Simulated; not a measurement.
# LuFe2O4, revPBE: a self-consistent calculation at fixed positions

Program: an electronic-structure code (development build), plane waves with its own PAW datasets. The cell is a slab in vacuum. It was generated, and needn't be a real material.

## Input

Lengths are in Å, energies in eV and positions fractional. Keys for the starting density, mixing and convergence are left out.

```yaml
crystal:
  lattice:
    - [3.356235, 0.0, 0.0]
    - [-2.045029, 8.393555, 0.0]
    - [0.0, 0.0, 14.426506]
  atoms:
    - { symbol: Lu, position: [0.236463, 0.988911, 0.0991] }
    - { symbol: Fe, position: [0.553443, 0.623374, 0.143153], spin: 4.0 }
    - { symbol: Fe, position: [0.91121, 0.35418, 0.0598], spin: 4.0 }
    - { symbol: O, position: [0.43558, 0.358428, 0.1323] }
    - { symbol: O, position: [0.05435, 0.607347, 0.071693] }
    - { symbol: O, position: [0.664539, 0.863293, 0.163288] }
    - { symbol: O, position: [0.805824, 0.116619, 0.04134] }
kpoints:
  mp_grid: { grid: [6, 2, 1], shift: [0.0, 0.0, 0.0] }
magnetization:
  spin_polarized: true
scf:
  occupations: { method: fermi_dirac }
hamiltonian:
  pseudopotentials: { kind: paw }
  xc: revpbe
basis:
  ecutwfc: 420
```

## Result

- Free energy: -25984.4438 eV per cell, -3712.0634 eV per atom (its zero depends on the PAW datasets)
- Energy extrapolated to zero smearing: -25984.3819 eV per cell
- Valence electrons: 81
- k-points at the start of the run: 8
- Spin: collinear
- Total spin moment of the cell: about 9.0 μB

Electrons near each atom are the smooth valence density's integral over a sphere (radii in Å: Lu 1.40, Fe 1.40, O 0.95). The spheres may overlap, only waves up to 11 Å⁻¹ are summed, and the values aren't ionic charges. The spin moments are the program's own, from other spheres that don't overlap.

| Atom | Electrons | Spin moment, μB |
|---|---|---|
| Lu 1 | 23.00 | 0.01 |
| Fe 2 | 15.40 | 3.40 |
| Fe 3 | 15.48 | 3.40 |
| O 4 | 5.61 | 0.38 |
| O 5 | 5.63 | 0.36 |
| O 6 | 5.68 | 0.12 |
| O 7 | 5.71 | 0.11 |

Long-wave Fourier components of the smooth valence density, as its integral over the cell times exp(-iG·r), in electrons:

| h k l | d, Å | Re | Im |
|---|---|---|---|
| 0 0 1 | 14.427 | 62.4 | -45.9 |
| 0 1 0 | 8.394 | 3.33 | -0.17 |
| 0 1 1 | 7.255 | 8.95 | -5.89 |
| 0 1 -1 | 7.255 | -2.54 | -3.00 |
| 0 0 2 | 7.213 | 20.2 | -64.6 |
| 0 1 2 | 5.471 | 6.17 | -15.8 |
| 0 1 -2 | 5.471 | -1.27 | -9.32 |
| 0 0 3 | 4.809 | -17.3 | -51.0 |
| 0 2 0 | 4.197 | 16.5 | 2.30 |
| 0 1 3 | 4.173 | -5.32 | -20.5 |
| 0 1 -3 | 4.173 | 5.82 | -10.7 |
| 0 2 1 | 4.030 | 14.4 | -7.43 |
| 0 2 -1 | 4.030 | 12.3 | 11.5 |
| 0 2 2 | 3.627 | 6.99 | -13.5 |

This state isn't known to be the ground state.
